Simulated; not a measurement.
# Mn2Cr4S8, a composed functional: a self-consistent calculation at fixed positions

Program: an electronic-structure code (development build), plane waves with its own PAW datasets. The cell is strained, with displaced atoms. It was generated, and needn't be a real material.

## Input

Lengths are in Å, energies in eV and positions fractional. Keys for the starting density, mixing and convergence are left out.

```yaml
crystal:
  lattice:
    - [-0.071734, 4.993446, 5.033266]
    - [4.97191, -0.00183, 4.963362]
    - [4.966057, 4.917688, 0.004024]
  atoms:
    - { symbol: Mn, position: [0.989851, 0.997235, 0.010501] }
    - { symbol: Mn, position: [0.251238, 0.244639, 0.259216] }
    - { symbol: Cr, position: [0.628733, 0.613633, 0.62133] }
    - { symbol: Cr, position: [0.119436, 0.626696, 0.618171] }
    - { symbol: Cr, position: [0.617309, 0.629772, 0.131875] }
    - { symbol: Cr, position: [0.634901, 0.118291, 0.628156] }
    - { symbol: S, position: [0.398064, 0.383095, 0.388907] }
    - { symbol: S, position: [0.403991, 0.86434, 0.868989] }
    - { symbol: S, position: [0.387206, 0.388205, 0.83951] }
    - { symbol: S, position: [0.862193, 0.398756, 0.867561] }
    - { symbol: S, position: [0.839828, 0.378931, 0.390675] }
    - { symbol: S, position: [0.861005, 0.8688, 0.86171] }
    - { symbol: S, position: [0.391898, 0.847562, 0.378731] }
    - { symbol: S, position: [0.858639, 0.870473, 0.405892] }
kpoints:
  mp_grid: { grid: [3, 3, 3], shift: [0.0, 0.5, 0.5] }
magnetization:
  spin_polarized: false
scf:
  occupations: { method: fermi_dirac }
  lower_state_search: "off"
hamiltonian:
  pseudopotentials: { kind: paw }
  xc: { exchange: r2scan, correlation: pbesol }
basis:
  ecutwfc: 500
```

## Result

- Free energy: -28633.1320 eV per cell, -2045.2237 eV per atom (its zero depends on the PAW datasets)
- Energy extrapolated to zero smearing: -28632.8005 eV per cell
- Valence electrons: 134
- k-points at the start of the run: 14
- Spin: not polarised

Electrons near each atom are the smooth valence density's integral over a sphere (radii in Å: Mn 1.40, Cr 1.40, S 1.32). The spheres may overlap, only waves up to 11 Å⁻¹ are summed, and the values aren't ionic charges.

| Atom | Electrons |
|---|---|
| Mn 1 | 14.46 |
| Mn 2 | 14.35 |
| Cr 3 | 13.48 |
| Cr 4 | 13.37 |
| Cr 5 | 13.51 |
| Cr 6 | 13.61 |
| S 7 | 5.53 |
| S 8 | 5.45 |
| S 9 | 5.48 |
| S 10 | 5.49 |
| S 11 | 5.54 |
| S 12 | 5.54 |
| S 13 | 5.54 |
| S 14 | 5.56 |

Long-wave Fourier components of the smooth valence density, as the integral over the cell of the density times exp(-iG·r), in electrons:

| h k l | d, Å | Re | Im |
|---|---|---|---|
| 1 0 0 | 5.841 | -7.02 | 8.96 |
| 0 1 0 | 5.733 | -5.58 | 6.44 |
| 1 1 1 | 5.730 | -7.18 | -6.13 |
| 0 0 1 | 5.723 | -8.29 | 5.14 |
| 0 1 1 | 5.004 | 2.34 | -0.27 |
| 1 1 0 | 4.996 | 1.49 | 0.64 |
| 1 0 1 | 4.956 | -1.49 | 0.71 |
| 1 0 -1 | 3.559 | 23.0 | -0.43 |
| 1 -1 0 | 3.549 | 22.9 | 0.79 |
| 2 1 1 | 3.544 | 23.2 | -1.63 |
| 1 2 1 | 3.513 | 22.9 | -0.92 |
| 1 1 2 | 3.494 | 22.9 | -1.16 |
| 0 1 -1 | 3.493 | 22.7 | 1.73 |
| 1 -1 -1 | 3.042 | 21.9 | 25.5 |

This state isn't known to be the ground state. Spin polarisation was switched off, and a magnetic state may lie much lower.
